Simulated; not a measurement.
# Ni4Ta2, HSE06: a self-consistent calculation at fixed positions

Program: an electronic-structure code (development build), plane waves with its own PAW datasets. The cell is strained, with displaced atoms. It was generated, and needn't be a real material.

## Input

Lengths are in Å, energies in eV and positions fractional. Keys for the starting density, mixing and convergence are left out.

```yaml
crystal:
  lattice:
    - [-1.53964, 1.576354, 3.898518]
    - [3.190447, -0.079144, 0.075932]
    - [-0.158288, 6.202008, -0.021896]
  atoms:
    - { symbol: Ni, position: [0.67694, 0.372793, 0.848521], spin: 2.0 }
    - { symbol: Ni, position: [0.605278, 0.305767, 0.36544], spin: 2.0 }
    - { symbol: Ni, position: [0.316349, 0.633239, 0.621979], spin: 2.0 }
    - { symbol: Ni, position: [0.293548, 0.641449, 0.171752], spin: 2.0 }
    - { symbol: Ta, position: [0.06319, 0.920166, 0.963337] }
    - { symbol: Ta, position: [0.951419, 0.008656, 0.536923] }
kpoints:
  mp_grid: { grid: [3, 4, 2], shift: [0, 0, 0] }
magnetization:
  spin_polarized: true
scf:
  occupations: { method: gaussian, width: 0.0406 }
hamiltonian:
  pseudopotentials: { kind: paw }
  xc: hse06
basis:
  ecutwfc: 420
```

## Result

The hybrid ran on the mesh above. Its free energy and density were then corrected to a 5×6×3 mesh, by adding the change that a PBE run showed between the two meshes.

- Free energy: -43215.5793 eV per cell, -7202.5965 eV per atom (its zero depends on the PAW datasets)
- Valence electrons: 98
- k-points at the start of the run: 14
- Spin: collinear, with every site's spin moment under 0.01 μB

Electrons near each atom are the smooth valence density's integral over a sphere (radii in Å: Ni 1.38, Ta 1.40). The spheres may overlap, only waves up to 11 Å⁻¹ are summed, and the values aren't ionic charges.

| Atom | Electrons |
|---|---|
| Ni 1 | 18.34 |
| Ni 2 | 18.09 |
| Ni 3 | 18.63 |
| Ni 4 | 18.04 |
| Ta 5 | 11.36 |
| Ta 6 | 11.46 |

Long-wave Fourier components of the smooth valence density, as the integral over the cell of the density times exp(-iG·r), in electrons:

| h k l | d, Å | Re | Im |
|---|---|---|---|
| 0 0 1 | 5.776 | -5.52 | 2.79 |
| 1 0 1 | 3.996 | -0.92 | 5.66 |
| 1 0 0 | 3.938 | -13.1 | -6.32 |
| 0 1 0 | 3.003 | -19.9 | 0.89 |
| 1 -1 0 | 2.905 | -12.2 | -4.98 |
| 0 0 2 | 2.888 | -1.89 | 1.39 |
| 1 0 2 | 2.878 | -25.4 | -6.56 |
| 1 -1 1 | 2.822 | 1.02 | -4.50 |
| 1 0 -1 | 2.814 | 11.8 | -4.90 |
| 0 1 1 | 2.753 | -0.55 | 3.20 |
| 0 1 -1 | 2.584 | -0.64 | 3.81 |
| 1 -1 -1 | 2.416 | -3.30 | -11.5 |
| 1 -1 2 | 2.278 | 53.3 | 0.91 |
| 0 1 2 | 2.167 | 45.8 | 2.80 |

This state isn't known to be the ground state.
